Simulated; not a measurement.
# SnHgK2Se4, PBEsol: a self-consistent calculation at fixed positions

Program: an electronic-structure code (development build), plane waves with its own PAW datasets. The cell is strained, with displaced atoms. It was generated, and needn't be a real material.

## Input

Lengths are in Å, energies in eV and positions fractional. Keys for the starting density, mixing and convergence are left out.

```yaml
crystal:
  lattice:
    - [-3.960866, 3.958951, 3.412159]
    - [3.958958, -3.959093, 3.41011]
    - [3.96187, 3.960098, -3.412325]
  atoms:
    - { symbol: Sn, position: [0.524057, 0.531234, 0.031802] }
    - { symbol: Hg, position: [0.990902, 0.010666, 0.01927] }
    - { symbol: K, position: [0.485767, 0.974604, 0.501459] }
    - { symbol: K, position: [0.044608, 0.518116, 0.509387] }
    - { symbol: Se, position: [0.618074, 0.552243, 0.670813] }
    - { symbol: Se, position: [0.431023, 0.11012, 0.976626] }
    - { symbol: Se, position: [0.900659, 0.895863, 0.331271] }
    - { symbol: Se, position: [0.087297, 0.450287, 0.03173] }
kpoints:
  mp_grid: { grid: [4, 4, 3], shift: [0.0, 0.0, 0.5] }
magnetization:
  spin_polarized: false
scf:
  occupations: { method: fermi_dirac, width: 0.0101 }
  lower_state_search: "off"
hamiltonian:
  pseudopotentials: { kind: paw }
  xc: pbesol
basis:
  ecutwfc: 420
```

## Result

- Free energy: -44351.1353 eV per cell, -5543.8919 eV per atom (its zero depends on the PAW datasets)
- Energy extrapolated to zero smearing: -44351.1353 eV per cell
- Valence electrons: 116
- k-points at the start of the run: 26
- Spin: not polarised

Electrons near each atom are the smooth valence density's integral over a sphere (radii in Å: Sn 1.40, Hg 1.40, K 1.40, Se 1.40). The spheres may overlap, only waves up to 11 Å⁻¹ are summed, and the values aren't ionic charges.

| Atom | Electrons |
|---|---|
| Sn 1 | 12.51 |
| Hg 2 | 18.70 |
| K 3 | 7.86 |
| K 4 | 7.85 |
| Se 5 | 15.04 |
| Se 6 | 15.08 |
| Se 7 | 15.31 |
| Se 8 | 15.00 |

Long-wave Fourier components of the smooth valence density, as its integral over the cell times exp(-iG·r), in electrons:

| h k l | d, Å | Re | Im |
|---|---|---|---|
| 0 0 1 | 5.601 | 28.1 | -4.47 |
| 1 -1 0 | 5.599 | 25.9 | -3.83 |
| 1 0 -1 | 5.171 | 5.83 | 6.38 |
| 0 1 -1 | 5.169 | 0.29 | -2.99 |
| 1 0 0 | 5.169 | 5.67 | 4.48 |
| 0 1 0 | 5.168 | 1.06 | 2.75 |
| 1 -1 -1 | 3.960 | 3.43 | 5.63 |
| 1 -1 1 | 3.959 | 19.4 | -2.65 |
| 1 1 -1 | 3.411 | -12.9 | 2.29 |
| 1 0 -2 | 3.145 | 3.10 | -25.2 |
| 2 -1 -1 | 3.144 | 2.57 | 26.7 |
| 0 1 -2 | 3.144 | 6.07 | -37.2 |
| 2 -1 0 | 3.143 | 7.98 | 44.5 |
| 0 1 1 | 3.143 | 6.98 | -30.2 |

This state isn't known to be the ground state.
